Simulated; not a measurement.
# BiBa2O6S, PBE: a self-consistent calculation at fixed positions

Program: an electronic-structure code (development build), plane waves with its own PAW datasets. The cell is a known structure type with other elements put in, at an estimated volume. It was generated, and needn't be a real material.

## Input

Lengths are in Å, energies in eV and positions fractional. Keys for the starting density, mixing and convergence are left out.

```yaml
crystal:
  lattice:
    - [0.0, 4.270032, 4.270032]
    - [4.270032, 0.0, 4.270032]
    - [4.270032, 4.270032, 0.0]
  atoms:
    - { symbol: Bi, position: [0.0, 0.0, 0.0] }
    - { symbol: Ba, position: [0.25, 0.25, 0.25] }
    - { symbol: Ba, position: [0.75, 0.75, 0.75] }
    - { symbol: O, position: [0.765, 0.235, 0.235] }
    - { symbol: O, position: [0.235, 0.765, 0.235] }
    - { symbol: O, position: [0.235, 0.765, 0.765] }
    - { symbol: O, position: [0.765, 0.235, 0.765] }
    - { symbol: O, position: [0.235, 0.235, 0.765] }
    - { symbol: O, position: [0.765, 0.765, 0.235] }
    - { symbol: S, position: [0.5, 0.5, 0.5] }
kpoints:
  mp_grid: { grid: [4, 4, 4], shift: [0.0, 0.0, 0.0] }
magnetization:
  spin_polarized: false
scf:
  occupations: { method: fermi_dirac }
  lower_state_search: "off"
hamiltonian:
  pseudopotentials: { kind: paw }
  xc: pbe
basis:
  ecutwfc: 420
```

## Result

- Free energy: -28599.9317 eV per cell, -2859.9932 eV per atom (its zero depends on the PAW datasets)
- Energy extrapolated to zero smearing: -28599.8974 eV per cell
- Valence electrons: 77
- k-points at the start of the run: 8
- Spin: not polarised

Electrons near each atom are the smooth valence density's integral over a sphere (radii in Å: Bi 1.40, Ba 1.40, O 0.95, S 1.32). The spheres may overlap, only waves up to 11 Å⁻¹ are summed, and the values aren't ionic charges.

| Atom | Electrons |
|---|---|
| Bi 1 | 13.69 |
| Ba 2 | 7.33 |
| Ba 3 | 7.33 |
| O 4 | 5.62 |
| O 5 | 5.62 |
| O 6 | 5.62 |
| O 7 | 5.62 |
| O 8 | 5.62 |
| O 9 | 5.62 |
| S 10 | 4.74 |

Long-wave Fourier components of the smooth valence density, as its integral over the cell times exp(-iG·r), in electrons:

| h k l | d, Å | Re | Im |
|---|---|---|---|
| 0 0 1 | 4.931 | 10.2 | 0.00 |
| 0 1 0 | 4.931 | 10.2 | 0.00 |
| 1 0 0 | 4.931 | 10.2 | 0.00 |
| 1 1 1 | 4.931 | 10.2 | 0.00 |
| 0 1 1 | 4.270 | 13.6 | 0.00 |
| 1 0 1 | 4.270 | 13.6 | 0.00 |
| 1 1 0 | 4.270 | 13.6 | 0.00 |
| 0 1 -1 | 3.019 | 8.36 | 0.00 |
| 1 0 -1 | 3.019 | 8.36 | 0.00 |
| 1 1 2 | 3.019 | 8.36 | 0.00 |
| 1 2 1 | 3.019 | 8.36 | 0.00 |
| 1 -1 0 | 3.019 | 8.36 | 0.00 |
| 2 1 1 | 3.019 | 8.36 | 0.00 |
| 2 2 1 | 2.575 | 4.06 | 0.00 |

This state isn't known to be the ground state.
